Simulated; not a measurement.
# Cl6Ru, a composed functional: a self-consistent calculation at fixed positions

Program: an electronic-structure code (development build), plane waves with its own PAW datasets. The cell is a crystal's, with a point defect. It was generated, and needn't be a real material.

## Input

Lengths are in Å, energies in eV and positions fractional. Keys for the starting density, mixing and convergence are left out.

```yaml
crystal:
  lattice:
    - [6.314667, 0.001431, -0.04374]
    - [-3.156094, 5.443732, 0.058522]
    - [-0.040369, 0.039061, 5.728987]
  atoms:
    - { symbol: Cl, position: [0.264079, 0.948503, 0.278286] }
    - { symbol: Cl, position: [0.295224, 0.332129, 0.779899] }
    - { symbol: Cl, position: [0.021078, 0.334034, 0.263402] }
    - { symbol: Cl, position: [0.7001, 0.989387, 0.747422] }
    - { symbol: Cl, position: [0.681927, 0.693867, 0.186437] }
    - { symbol: Cl, position: [0.018284, 0.731921, 0.768393] }
    - { symbol: Ru, position: [0.039859, 0.005265, 0.034052] }
kpoints:
  mp_grid: { grid: [4, 4, 3], shift: [0.0, 0.5, 0.0] }
magnetization:
  spin_polarized: false
scf:
  occupations: { method: cold, width: 0.2443 }
  lower_state_search: "off"
hamiltonian:
  pseudopotentials: { kind: paw }
  xc: { exchange: r2scan, correlation: pbesol }
basis:
  ecutwfc: 500
```

## Result

- Free energy: -12418.9434 eV per cell, -1774.1348 eV per atom (its zero depends on the PAW datasets)
- Energy extrapolated to zero smearing: -12418.9453 eV per cell
- Valence electrons: 58
- k-points at the start of the run: 24
- Spin: not polarised

Electrons near each atom are the smooth valence density's integral over a sphere (radii in Å: Cl 1.28, Ru 1.40). The spheres may overlap, only waves up to 11 Å⁻¹ are summed, and the values aren't ionic charges.

| Atom | Electrons |
|---|---|
| Cl 1 | 6.22 |
| Cl 2 | 6.09 |
| Cl 3 | 6.06 |
| Cl 4 | 6.06 |
| Cl 5 | 6.14 |
| Cl 6 | 6.15 |
| Ru 7 | 15.08 |

Long-wave Fourier components of the smooth valence density, as its integral over the cell times exp(-iG·r), in electrons:

| h k l | d, Å | Re | Im |
|---|---|---|---|
| 0 0 1 | 5.728 | 15.6 | -2.31 |
| 1 0 0 | 5.464 | 17.9 | -5.04 |
| 1 -1 0 | 5.461 | 16.9 | -0.98 |
| 0 1 0 | 5.444 | 16.0 | 2.78 |
| 1 -1 -1 | 3.990 | 15.0 | -1.53 |
| 0 1 1 | 3.973 | 9.79 | 0.25 |
| 1 0 -1 | 3.964 | 11.5 | 1.71 |
| 1 0 1 | 3.943 | 8.67 | -4.28 |
| 0 1 -1 | 3.920 | 8.90 | 2.20 |
| 1 -1 1 | 3.916 | 12.6 | -3.17 |
| 2 -1 0 | 3.157 | -1.69 | -5.10 |
| 1 1 0 | 3.147 | 1.46 | -2.03 |
| 1 -2 0 | 3.146 | -2.54 | -3.56 |
| 0 0 2 | 2.864 | -9.53 | -2.60 |

This state isn't known to be the ground state.
